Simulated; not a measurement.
# BiAgRb2Cl6, r2SCAN: a self-consistent calculation at fixed positions

Program: an electronic-structure code (development build), plane waves with its own PAW datasets. The cell is a known structure type with other elements put in, then strained and with its atoms displaced. It was generated, and needn't be a real material.

## Input

Lengths are in Å, energies in eV and positions fractional. Keys for the starting density, mixing and convergence are left out.

```yaml
crystal:
  lattice:
    - [0.110142, 5.385445, 5.493059]
    - [5.682515, -0.101442, 5.704642]
    - [5.546568, 5.461081, 0.034505]
  atoms:
    - { symbol: Bi, position: [0.00114, 0.010457, 0.954171] }
    - { symbol: Ag, position: [0.494382, 0.467893, 0.528111] }
    - { symbol: Rb, position: [0.77818, 0.72895, 0.748017] }
    - { symbol: Rb, position: [0.23443, 0.242126, 0.235805] }
    - { symbol: Cl, position: [0.747432, 0.775112, 0.241312] }
    - { symbol: Cl, position: [0.212554, 0.297856, 0.721888] }
    - { symbol: Cl, position: [0.262371, 0.753955, 0.753128] }
    - { symbol: Cl, position: [0.750451, 0.232502, 0.234736] }
    - { symbol: Cl, position: [0.758453, 0.215299, 0.762353] }
    - { symbol: Cl, position: [0.283146, 0.745523, 0.202035] }
kpoints:
  mp_grid: { grid: [3, 3, 3], shift: [0.0, 0.0, 0.5] }
magnetization:
  spin_polarized: false
scf:
  occupations: { method: fermi_dirac }
  lower_state_search: "off"
hamiltonian:
  pseudopotentials: { kind: paw }
  xc: r2scan
basis:
  ecutwfc: 500
```

## Result

- Free energy: -33086.4643 eV per cell, -3308.6464 eV per atom (its zero depends on the PAW datasets)
- Energy extrapolated to zero smearing: -33086.4643 eV per cell
- Valence electrons: 94
- k-points at the start of the run: 14
- Spin: not polarised

Electrons near each atom are the smooth valence density's integral over a sphere (radii in Å: Bi 1.40, Ag 1.40, Rb 1.40, Cl 1.28). The spheres may overlap, only waves up to 11 Å⁻¹ are summed, and the values aren't ionic charges.

| Atom | Electrons |
|---|---|
| Bi 1 | 12.63 |
| Ag 2 | 17.80 |
| Rb 3 | 7.42 |
| Rb 4 | 7.42 |
| Cl 5 | 6.18 |
| Cl 6 | 6.22 |
| Cl 7 | 6.23 |
| Cl 8 | 6.19 |
| Cl 9 | 6.30 |
| Cl 10 | 6.18 |

Long-wave Fourier components of the smooth valence density, as its integral over the cell times exp(-iG·r), in electrons:

| h k l | d, Å | Re | Im |
|---|---|---|---|
| 0 1 0 | 6.565 | -3.79 | -3.81 |
| 1 1 1 | 6.407 | -3.38 | 1.30 |
| 0 0 1 | 6.358 | -2.06 | 6.49 |
| 1 0 0 | 6.242 | -2.80 | -0.52 |
| 1 1 0 | 5.575 | 25.9 | 3.48 |
| 0 1 1 | 5.555 | 26.0 | 1.53 |
| 1 0 1 | 5.472 | 25.5 | 3.71 |
| 1 2 1 | 4.025 | 25.5 | 11.0 |
| 0 1 -1 | 3.969 | 25.3 | 5.72 |
| 1 -1 0 | 3.905 | 24.9 | 3.15 |
| 1 1 2 | 3.891 | 24.7 | 3.04 |
| 1 0 -1 | 3.851 | 24.2 | -2.24 |
| 2 1 1 | 3.845 | 25.0 | 3.03 |
| 1 2 0 | 3.429 | -0.34 | -6.93 |

This state isn't known to be the ground state.
